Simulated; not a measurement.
# GeLa, HSE06: a self-consistent calculation at fixed positions

Program: an electronic-structure code (development build), plane waves with its own PAW datasets. The cell is a known structure type with other elements put in, then strained and with its atoms displaced. It was generated, and needn't be a real material.

## Input

Lengths are in Å, energies in eV and positions fractional. Keys for the starting density, mixing and convergence are left out.

```yaml
crystal:
  lattice:
    - [0.047182, 2.920343, 3.003732]
    - [3.194482, -0.0904, 3.141314]
    - [3.09548, 2.958924, 0.008602]
  atoms:
    - { symbol: Ge, position: [0.971372, 0.057551, 0.97222] }
    - { symbol: La, position: [0.516586, 0.541938, 0.450761] }
kpoints:
  mp_grid: { grid: [3, 3, 3], shift: [0, 0, 0] }
magnetization:
  spin_polarized: false
scf:
  occupations: { method: fermi_dirac, width: 0.0104 }
hamiltonian:
  pseudopotentials: { kind: paw }
  xc: hse06
basis:
  ecutwfc: 420
```

## Result

The hybrid ran on the mesh above. Its free energy and density were then corrected to a 5×5×5 mesh, by adding the change that a PBE run showed between the two meshes.

- Free energy: -10551.6470 eV per cell, -5275.8235 eV per atom (its zero depends on the PAW datasets)
- Valence electrons: 25
- k-points at the start of the run: 14
- Spin: not polarised

Electrons near each atom are the smooth valence density's integral over a sphere (radii in Å: Ge 1.40, La 1.40). The spheres may overlap, only waves up to 11 Å⁻¹ are summed, and the values aren't ionic charges.

| Atom | Electrons |
|---|---|
| Ge 1 | 12.97 |
| La 2 | 8.21 |

Long-wave Fourier components of the smooth valence density, as its integral over the cell times exp(-iG·r), in electrons:

| h k l | d, Å | Re | Im |
|---|---|---|---|
| 0 1 0 | 3.655 | 4.94 | -2.44 |
| 1 1 1 | 3.511 | 5.53 | 0.22 |
| 0 0 1 | 3.505 | 5.60 | 0.30 |
| 1 0 0 | 3.443 | 5.40 | 2.40 |
| 0 1 1 | 3.119 | 13.9 | -1.67 |
| 1 1 0 | 3.064 | 13.4 | -3.22 |
| 1 0 1 | 2.982 | 12.8 | 4.15 |
| 1 2 1 | 2.238 | 9.33 | -3.50 |
| 0 1 -1 | 2.183 | 8.27 | -5.00 |
| 1 -1 0 | 2.172 | 8.52 | 4.27 |
| 1 1 2 | 2.139 | 9.32 | 1.73 |
| 1 0 -1 | 2.136 | 9.30 | -0.68 |
| 2 1 1 | 2.094 | 9.06 | 1.02 |
| 0 2 1 | 1.911 | 4.77 | -3.38 |

This state isn't known to be the ground state.
